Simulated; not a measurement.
# Si4N6Na2, r2SCAN: a self-consistent calculation at fixed positions

Program: an electronic-structure code (development build), plane waves with its own PAW datasets. The cell is strained, with displaced atoms. It was generated, and needn't be a real material.

## Input

Lengths are in Å, energies in eV and positions fractional. Keys for the starting density, mixing and convergence are left out.

```yaml
crystal:
  lattice:
    - [4.939855, 2.889537, 0.052406]
    - [4.778419, -2.611734, 0.003625]
    - [-0.028868, -0.043248, -5.003525]
  atoms:
    - { symbol: Si, position: [0.036001, 0.31231, 0.021312] }
    - { symbol: Si, position: [0.974977, 0.704274, 0.510709] }
    - { symbol: Si, position: [0.660852, 0.974678, 0.004862] }
    - { symbol: Si, position: [0.33386, 0.994995, 0.514119] }
    - { symbol: "N", position: [0.102454, 0.383685, 0.616034] }
    - { symbol: "N", position: [0.924579, 0.636284, 0.145521] }
    - { symbol: "N", position: [0.600339, 0.964749, 0.607337] }
    - { symbol: "N", position: [0.381374, 0.090435, 0.152239] }
    - { symbol: "N", position: [0.184317, 0.806146, 0.540135] }
    - { symbol: "N", position: [0.827429, 0.193931, 0.999064] }
    - { symbol: Na, position: [0.357219, 0.660738, 0.026375] }
    - { symbol: Na, position: [0.646628, 0.320383, 0.507122] }
kpoints:
  mp_grid: { grid: [4, 4, 4], shift: [0.0, 0.0, 0.0] }
magnetization:
  spin_polarized: false
scf:
  occupations: { method: fermi_dirac }
  lower_state_search: "off"
hamiltonian:
  pseudopotentials: { kind: paw }
  xc: r2scan
basis:
  ecutwfc: 500
```

## Result

- Free energy: -7851.0548 eV per cell, -654.2546 eV per atom (its zero depends on the PAW datasets)
- Energy extrapolated to zero smearing: -7851.0548 eV per cell
- Valence electrons: 64
- k-points at the start of the run: 36
- Spin: not polarised

Electrons near each atom are the smooth valence density's integral over a sphere (radii in Å: Si 1.40, N 1.02, Na 1.40). The spheres may overlap, only waves up to 11 Å⁻¹ are summed, and the values aren't ionic charges.

| Atom | Electrons |
|---|---|
| Si 1 | 5.40 |
| Si 2 | 5.91 |
| Si 3 | 5.15 |
| Si 4 | 5.91 |
| N 5 | 5.21 |
| N 6 | 5.28 |
| N 7 | 5.33 |
| N 8 | 5.34 |
| N 9 | 5.35 |
| N 10 | 5.13 |
| Na 11 | 8.36 |
| Na 12 | 8.47 |

Long-wave Fourier components of the smooth valence density, as the integral over the cell of the density times exp(-iG·r), in electrons:

| h k l | d, Å | Re | Im |
|---|---|---|---|
| 0 0 1 | 5.003 | -1.54 | -1.18 |
| 1 0 0 | 4.904 | -2.71 | -1.28 |
| 1 1 0 | 4.853 | 2.37 | 2.57 |
| 0 1 0 | 4.667 | 0.32 | -1.07 |
| 1 0 -1 | 3.539 | 1.59 | -3.12 |
| 1 1 -1 | 3.502 | 1.49 | -5.01 |
| 1 0 1 | 3.466 | -0.02 | -2.15 |
| 1 1 1 | 3.465 | 0.51 | -2.22 |
| 0 1 1 | 3.428 | 0.79 | 5.25 |
| 0 1 -1 | 3.397 | -3.22 | 3.93 |
| 2 1 0 | 2.861 | -9.83 | 0.63 |
| 1 -1 0 | 2.747 | -15.2 | -0.21 |
| 1 2 0 | 2.720 | -7.11 | 0.52 |
| 2 1 -1 | 2.503 | -1.25 | -3.65 |

This state isn't known to be the ground state.
